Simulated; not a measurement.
# Rh4Te8, r2SCAN: a self-consistent calculation at fixed positions

Program: an electronic-structure code (development build), plane waves with its own PAW datasets. The cell is disordered. It was generated, and needn't be a real material.

## Input

Lengths are in Å, energies in eV and positions fractional. Keys for the starting density, mixing and convergence are left out.

```yaml
crystal:
  lattice:
    - [7.99918, 0.635988, 0.218291]
    - [-1.006588, 6.68301, 1.172061]
    - [-0.208568, 0.230559, 5.664619]
  atoms:
    - { symbol: Rh, position: [0.870138, 0.884768, 0.679954] }
    - { symbol: Rh, position: [0.160075, 0.178354, 0.492062] }
    - { symbol: Rh, position: [0.601175, 0.560053, 0.902584] }
    - { symbol: Rh, position: [0.05069, 0.590397, 0.472967] }
    - { symbol: Te, position: [0.78814, 0.321505, 0.307937] }
    - { symbol: Te, position: [0.134734, 0.951918, 0.086885] }
    - { symbol: Te, position: [0.849301, 0.27459, 0.820644] }
    - { symbol: Te, position: [0.459508, 0.144909, 0.193043] }
    - { symbol: Te, position: [0.31585, 0.802279, 0.714796] }
    - { symbol: Te, position: [0.192679, 0.391818, 0.949608] }
    - { symbol: Te, position: [0.773404, 0.824407, 0.195213] }
    - { symbol: Te, position: [0.451168, 0.480233, 0.446502] }
kpoints:
  mp_grid: { grid: [3, 3, 3], shift: [0.5, 0.0, 0.0] }
magnetization:
  spin_polarized: false
scf:
  occupations: { method: fermi_dirac }
  lower_state_search: "off"
hamiltonian:
  pseudopotentials: { kind: paw }
  xc: r2scan
basis:
  ecutwfc: 500
```

## Result

- Free energy: -81613.4867 eV per cell, -6801.1239 eV per atom (its zero depends on the PAW datasets)
- Energy extrapolated to zero smearing: -81613.3249 eV per cell
- Valence electrons: 196
- k-points at the start of the run: 14
- Spin: not polarised

Electrons near each atom are the smooth valence density's integral over a sphere (radii in Å: Rh 1.40, Te 1.40). The spheres may overlap, only waves up to 11 Å⁻¹ are summed, and the values aren't ionic charges.

| Atom | Electrons |
|---|---|
| Rh 1 | 15.89 |
| Rh 2 | 15.96 |
| Rh 3 | 15.94 |
| Rh 4 | 15.95 |
| Te 5 | 14.04 |
| Te 6 | 14.03 |
| Te 7 | 14.05 |
| Te 8 | 14.07 |
| Te 9 | 14.01 |
| Te 10 | 14.02 |
| Te 11 | 13.97 |
| Te 12 | 13.97 |

Long-wave Fourier components of the smooth valence density, as the integral over the cell of the density times exp(-iG·r), in electrons:

| h k l | d, Å | Re | Im |
|---|---|---|---|
| 1 0 0 | 8.011 | 16.7 | -2.95 |
| 0 1 0 | 6.684 | -9.27 | -7.82 |
| 0 0 1 | 5.540 | -4.84 | -1.00 |
| 1 -1 0 | 5.303 | 21.0 | -5.05 |
| 1 1 0 | 4.976 | 10.7 | -4.27 |
| 0 1 1 | 4.804 | -8.61 | -7.68 |
| 1 0 1 | 4.573 | -7.53 | 17.5 |
| 1 0 -1 | 4.540 | -15.7 | -0.42 |
| 1 -1 -1 | 4.194 | 28.0 | -1.12 |
| 1 1 1 | 4.050 | 15.0 | 7.13 |
| 2 0 0 | 4.005 | -15.2 | 2.27 |
| 0 1 -1 | 3.874 | 22.0 | 5.13 |
| 1 -1 1 | 3.548 | -15.5 | -1.94 |
| 2 -1 0 | 3.538 | -12.6 | 11.0 |

This state isn't known to be the ground state.
